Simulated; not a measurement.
# O, PBE: a self-consistent calculation at fixed positions

Program: an electronic-structure code (development build), plane waves with its own PAW datasets. The system is an isolated atom, molecule or cluster in a periodic box.

## Input

Lengths are in Å, energies in eV and positions fractional. Keys for the starting density, mixing and convergence are left out.

```yaml
crystal:
  lattice:
    - [8.678617, 0.0, 0.0]
    - [0.0, 9.862334, 0.0]
    - [0.0, 0.0, 9.897998]
  atoms:
    - { symbol: O, position: [0.263014, 0.120024, 0.344852] }
kpoints:
  mp_grid: { grid: [1, 1, 1], shift: [0.0, 0.0, 0.0] }
magnetization:
  spin_polarized: false
scf:
  occupations: { method: fermi_dirac }
  lower_state_search: "off"
hamiltonian:
  pseudopotentials: { kind: paw }
  xc: pbe
basis:
  ecutwfc: 420
```

## Result

- Free energy: -560.3394 eV per cell, -560.3394 eV per atom (its zero depends on the PAW datasets)
- Energy extrapolated to zero smearing: -560.1485 eV per cell
- Valence electrons: 6
- k-points at the start of the run: 1
- Spin: not polarised

Electrons near each atom are the smooth valence density's integral over a sphere (radii in Å: O 0.95). The spheres may overlap, only waves up to 11 Å⁻¹ are summed, and the values aren't ionic charges.

| Atom | Electrons |
|---|---|
| O 1 | 5.00 |

Long-wave Fourier components of the smooth valence density, as its integral over the cell times exp(-iG·r), in electrons:

| h k l | d, Å | Re | Im |
|---|---|---|---|
| 0 0 1 | 9.898 | -3.25 | -4.79 |
| 0 1 0 | 9.862 | 4.22 | -3.96 |
| 1 0 0 | 8.679 | -0.47 | -5.70 |
| 0 1 1 | 6.986 | -5.45 | -1.22 |
| 0 1 -1 | 6.986 | 0.88 | 5.51 |
| 1 0 1 | 6.526 | -4.30 | 3.46 |
| 1 0 -1 | 6.526 | 4.81 | 2.72 |
| 1 1 0 | 6.515 | -4.10 | -3.70 |
| 1 -1 0 | 6.515 | 3.44 | -4.32 |
| 1 1 1 | 5.442 | -0.74 | 5.28 |
| 1 1 -1 | 5.442 | 5.18 | -1.27 |
| 1 -1 1 | 5.442 | -5.32 | -0.41 |
| 1 -1 -1 | 5.442 | 1.59 | 5.09 |
| 0 0 2 | 4.949 | -1.93 | 4.84 |

This state isn't known to be the ground state.
